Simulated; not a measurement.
# Cu4Ca2S4, PBE +U: a self-consistent calculation at fixed positions

Program: an electronic-structure code (development build), plane waves with its own PAW datasets. The cell is strained, with displaced atoms. It was generated, and needn't be a real material.

## Input

Lengths are in Å, energies in eV and positions fractional. Keys for the starting density, mixing and convergence are left out.

```yaml
crystal:
  lattice:
    - [5.897602, 3.383095, 0.144459]
    - [-2.000466, 3.443021, 0.072931]
    - [0.059211, 0.173607, 6.705698]
  atoms:
    - { symbol: Cu, position: [0.149588, 0.4987, 0.386352] }
    - { symbol: Cu, position: [0.65108, 0.990321, 0.372118] }
    - { symbol: Cu, position: [0.330046, 0.001734, 0.642659] }
    - { symbol: Cu, position: [0.827113, 0.496033, 0.632789] }
    - { symbol: Ca, position: [0.013328, 0.026647, 0.011083] }
    - { symbol: Ca, position: [0.489816, 0.509366, 0.998658] }
    - { symbol: S, position: [0.163013, 0.470015, 0.745504] }
    - { symbol: S, position: [0.660569, 0.99719, 0.745445] }
    - { symbol: S, position: [0.317768, 0.003031, 0.25002] }
    - { symbol: S, position: [0.841313, 0.499705, 0.257625] }
kpoints:
  mp_grid: { grid: [3, 5, 3], shift: [0.0, 0.0, 0.0] }
magnetization:
  spin_polarized: true
scf:
  occupations: { method: fermi_dirac }
hamiltonian:
  pseudopotentials: { kind: paw }
  xc: pbe
  hubbard:
    projectors: all-electron-ortho-atomic
    sites:
      - { species: Cu, l: d, u_eff: 5.31 }
      - { species: S, l: p, u_eff: 0.0 }
    v: [{ species: [Cu, S], l: [d, p], v: 0.45, r_cut: 2.76 }]
basis:
  ecutwfc: 420
```

## Result

- Free energy: -33750.3654 eV per cell, -3375.0365 eV per atom (its zero depends on the PAW datasets)
- Energy extrapolated to zero smearing: -33750.3654 eV per cell
- Valence electrons: 120
- k-points at the start of the run: 23
- Spin: collinear, with every site's spin moment under 0.01 μB

Electrons near each atom are the smooth valence density's integral over a sphere (radii in Å: Cu 1.40, Ca 1.40, S 1.32). The spheres may overlap, only waves up to 11 Å⁻¹ are summed, and the values aren't ionic charges.

| Atom | Electrons |
|---|---|
| Cu 1 | 18.60 |
| Cu 2 | 18.43 |
| Cu 3 | 18.55 |
| Cu 4 | 18.53 |
| Ca 5 | 8.52 |
| Ca 6 | 8.46 |
| S 7 | 5.49 |
| S 8 | 5.44 |
| S 9 | 5.44 |
| S 10 | 5.45 |

Long-wave Fourier components of the smooth valence density, as its integral over the cell times exp(-iG·r), in electrons:

| h k l | d, Å | Re | Im |
|---|---|---|---|
| 1 0 0 | 6.795 | 0.44 | -1.41 |
| 0 0 1 | 6.698 | -32.5 | 2.10 |
| 1 0 1 | 4.873 | 0.08 | -2.57 |
| 1 0 -1 | 4.673 | -2.15 | -0.12 |
| 0 1 0 | 3.980 | -0.02 | -1.22 |
| 0 1 1 | 3.478 | 3.23 | -1.67 |
| 1 -1 0 | 3.444 | -25.5 | -0.07 |
| 1 1 0 | 3.424 | -28.2 | -5.00 |
| 2 0 0 | 3.397 | -20.5 | -4.17 |
| 0 1 -1 | 3.368 | 0.36 | -0.05 |
| 0 0 2 | 3.349 | -3.68 | -0.52 |
| 1 1 1 | 3.116 | 60.2 | -0.55 |
| 2 0 1 | 3.083 | 0.04 | -1.69 |
| 1 -1 -1 | 3.076 | 5.78 | -0.18 |

This state isn't known to be the ground state.
